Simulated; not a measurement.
# Au4Ba4Sb3, PBEsol: a self-consistent calculation at fixed positions

Program: an electronic-structure code (development build), plane waves with its own PAW datasets. The cell is a crystal's, with a point defect. It was generated, and needn't be a real material.

## Input

Lengths are in Å, energies in eV and positions fractional. Keys for the starting density, mixing and convergence are left out.

```yaml
crystal:
  lattice:
    - [7.207575, 4.279351, -0.066144]
    - [-2.345922, 4.181312, 0.096824]
    - [-0.159638, 0.126868, 9.408854]
  atoms:
    - { symbol: Au, position: [0.997191, 0.983112, 0.004182] }
    - { symbol: Au, position: [0.503109, 0.5109, 0.998447] }
    - { symbol: Au, position: [0.001624, 0.995254, 0.500163] }
    - { symbol: Au, position: [0.500936, 0.504162, 0.506828] }
    - { symbol: Ba, position: [0.170857, 0.496698, 0.253304] }
    - { symbol: Ba, position: [0.665131, 0.994562, 0.246748] }
    - { symbol: Ba, position: [0.335722, 0.995327, 0.751119] }
    - { symbol: Ba, position: [0.837219, 0.504072, 0.750132] }
    - { symbol: Sb, position: [0.668961, 0.995206, 0.755149] }
    - { symbol: Sb, position: [0.337416, 0.016704, 0.248319] }
    - { symbol: Sb, position: [0.840302, 0.506817, 0.247754] }
kpoints:
  mp_grid: { grid: [2, 4, 2], shift: [0.5, 0.5, 0.5] }
magnetization:
  spin_polarized: false
scf:
  occupations: { method: fermi_dirac }
  lower_state_search: "off"
hamiltonian:
  pseudopotentials: { kind: paw }
  xc: pbesol
basis:
  ecutwfc: 420
```

## Result

- Free energy: -94698.9833 eV per cell, -8608.9985 eV per atom (its zero depends on the PAW datasets)
- Energy extrapolated to zero smearing: -94698.8606 eV per cell
- Valence electrons: 161
- k-points at the start of the run: 8
- Spin: not polarised

Electrons near each atom are the smooth valence density's integral over a sphere (radii in Å: Au 1.40, Ba 1.40, Sb 1.40). The spheres may overlap, only waves up to 11 Å⁻¹ are summed, and the values aren't ionic charges.

| Atom | Electrons |
|---|---|
| Au 1 | 17.69 |
| Au 2 | 17.67 |
| Au 3 | 17.69 |
| Au 4 | 17.67 |
| Ba 5 | 7.63 |
| Ba 6 | 7.61 |
| Ba 7 | 7.40 |
| Ba 8 | 7.52 |
| Sb 9 | 13.32 |
| Sb 10 | 13.30 |
| Sb 11 | 13.29 |

Long-wave Fourier components of the smooth valence density, as its integral over the cell times exp(-iG·r), in electrons:

| h k l | d, Å | Re | Im |
|---|---|---|---|
| 0 0 1 | 9.402 | 0.88 | -13.7 |
| 1 0 0 | 8.379 | -6.76 | 12.5 |
| 1 0 -1 | 6.308 | 11.4 | 9.00 |
| 1 0 1 | 6.205 | -12.1 | -6.27 |
| 0 1 0 | 4.790 | 12.0 | 3.67 |
| 0 0 2 | 4.701 | 2.01 | -1.61 |
| 0 1 1 | 4.340 | -0.75 | 12.2 |
| 1 1 0 | 4.204 | 28.7 | -8.13 |
| 0 1 -1 | 4.200 | 1.77 | -8.48 |
| 2 0 0 | 4.189 | 32.7 | 10.3 |
| 1 0 -2 | 4.129 | 5.54 | -9.16 |
| 1 -1 0 | 4.114 | 32.5 | -10.4 |
| 1 0 2 | 4.071 | 5.28 | -9.18 |
| 1 1 1 | 3.877 | -9.65 | 8.36 |

This state isn't known to be the ground state.
